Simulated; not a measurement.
# CeSb, PBE: a self-consistent calculation at fixed positions

Program: an electronic-structure code (development build), plane waves with its own PAW datasets. The cell matches entry 9008615 of the Crystallography Open Database, at 1.017 times its volume per atom.

## Input

Lengths are in Å, energies in eV and positions fractional. Keys for the starting density, mixing and convergence are left out.

```yaml
crystal:
  lattice:
    - [0.0, 3.217577, 3.217577]
    - [3.217577, 0.0, 3.217577]
    - [3.217577, 3.217577, 0.0]
  atoms:
    - { symbol: Ce, position: [0.0, 0.0, 0.0] }
    - { symbol: Sb, position: [0.5, 0.5, 0.5] }
kpoints:
  mp_grid: { grid: [5, 5, 5], shift: [0.0, 0.0, 0.0] }
magnetization:
  spin_polarized: false
scf:
  occupations: { method: fermi_dirac }
  lower_state_search: "off"
hamiltonian:
  pseudopotentials: { kind: paw }
  xc: pbe
basis:
  ecutwfc: 420
```

## Result

- Free energy: -13062.2594 eV per cell, -6531.1297 eV per atom (its zero depends on the PAW datasets)
- Energy extrapolated to zero smearing: -13062.1258 eV per cell
- Valence electrons: 27
- k-points at the start of the run: 10
- Spin: not polarised

Electrons near each atom are the smooth valence density's integral over a sphere (radii in Å: Ce 1.40, Sb 1.40). The spheres may overlap, only waves up to 11 Å⁻¹ are summed, and the values aren't ionic charges.

| Atom | Electrons |
|---|---|
| Ce 1 | 9.27 |
| Sb 2 | 13.25 |

Long-wave Fourier components of the smooth valence density, as its integral over the cell times exp(-iG·r), in electrons:

| h k l | d, Å | Re | Im |
|---|---|---|---|
| 0 0 1 | 3.715 | -4.31 | 0.00 |
| 0 1 0 | 3.715 | -4.31 | 0.00 |
| 1 0 0 | 3.715 | -4.31 | 0.00 |
| 1 1 1 | 3.715 | -4.31 | 0.00 |
| 0 1 1 | 3.218 | 14.5 | 0.00 |
| 1 0 1 | 3.218 | 14.5 | 0.00 |
| 1 1 0 | 3.218 | 14.5 | 0.00 |
| 0 1 -1 | 2.275 | 9.24 | 0.00 |
| 1 0 -1 | 2.275 | 9.24 | 0.00 |
| 1 1 2 | 2.275 | 9.24 | 0.00 |
| 1 2 1 | 2.275 | 9.24 | 0.00 |
| 1 -1 0 | 2.275 | 9.24 | 0.00 |
| 2 1 1 | 2.275 | 9.24 | 0.00 |
| 1 1 -1 | 1.940 | -4.19 | 0.00 |

This state isn't known to be the ground state.
